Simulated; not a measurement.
# O8P2Sc2, r2SCAN: a self-consistent calculation at fixed positions

Program: an electronic-structure code (development build), plane waves with its own PAW datasets. The cell is strained, with displaced atoms. It was generated, and needn't be a real material.

## Input

Lengths are in Å, energies in eV and positions fractional. Keys for the starting density, mixing and convergence are left out.

```yaml
crystal:
  lattice:
    - [-3.264614, 3.419203, 2.985473]
    - [3.215237, -3.375473, 2.879804]
    - [3.356996, 3.467855, -2.935844]
  atoms:
    - { symbol: O, position: [0.570862, 0.375887, 0.234618] }
    - { symbol: O, position: [0.096255, 0.360091, 0.305268] }
    - { symbol: O, position: [0.112369, 0.350373, 0.82804] }
    - { symbol: O, position: [0.100661, 0.776946, 0.71177] }
    - { symbol: O, position: [0.255497, 0.904786, 0.332143] }
    - { symbol: O, position: [0.671411, 0.445814, 0.788417] }
    - { symbol: O, position: [0.606216, 0.949037, 0.724277] }
    - { symbol: O, position: [0.651876, 0.865874, 0.178853] }
    - { symbol: P, position: [0.500898, 0.504847, 0.003492] }
    - { symbol: P, position: [0.227178, 0.73379, 0.494143] }
    - { symbol: Sc, position: [0.973483, 0.987306, 0.985883] }
    - { symbol: Sc, position: [0.730559, 0.237184, 0.507284] }
kpoints:
  mp_grid: { grid: [4, 4, 4], shift: [0.5, 0.0, 0.5] }
magnetization:
  spin_polarized: false
scf:
  occupations: { method: fermi_dirac }
  lower_state_search: "off"
hamiltonian:
  pseudopotentials: { kind: paw }
  xc: r2scan
basis:
  ecutwfc: 500
```

## Result

- Free energy: -10359.8710 eV per cell, -863.3226 eV per atom (its zero depends on the PAW datasets)
- Energy extrapolated to zero smearing: -10359.8710 eV per cell
- Valence electrons: 80
- k-points at the start of the run: 32
- Spin: not polarised

Electrons near each atom are the smooth valence density's integral over a sphere (radii in Å: O 0.95, P 1.39, Sc 1.40). The spheres may overlap, only waves up to 11 Å⁻¹ are summed, and the values aren't ionic charges.

| Atom | Electrons |
|---|---|
| O 1 | 5.75 |
| O 2 | 5.83 |
| O 3 | 5.70 |
| O 4 | 5.91 |
| O 5 | 5.99 |
| O 6 | 5.81 |
| O 7 | 5.79 |
| O 8 | 5.89 |
| P 9 | 6.85 |
| P 10 | 8.35 |
| Sc 11 | 9.77 |
| Sc 12 | 10.16 |

Long-wave Fourier components of the smooth valence density, as the integral over the cell of the density times exp(-iG·r), in electrons:

| h k l | d, Å | Re | Im |
|---|---|---|---|
| 0 0 1 | 4.820 | -0.05 | 1.55 |
| 1 -1 0 | 4.689 | -4.89 | 1.35 |
| 1 0 0 | 4.498 | 2.48 | 6.30 |
| 0 1 -1 | 4.431 | 3.54 | 4.22 |
| 1 0 -1 | 4.413 | 7.08 | -3.88 |
| 0 1 0 | 4.338 | 4.20 | -4.56 |
| 1 -1 1 | 3.442 | 22.2 | 1.33 |
| 1 -1 -1 | 3.285 | 18.6 | 7.40 |
| 1 1 -1 | 2.932 | 0.77 | -0.47 |
| 1 0 1 | 2.736 | 0.48 | 5.07 |
| 0 1 -2 | 2.724 | -0.24 | 1.08 |
| 2 -1 0 | 2.705 | 2.66 | 5.16 |
| 1 0 -2 | 2.679 | -2.21 | -3.48 |
| 0 1 1 | 2.659 | -0.47 | 2.08 |

This state isn't known to be the ground state.
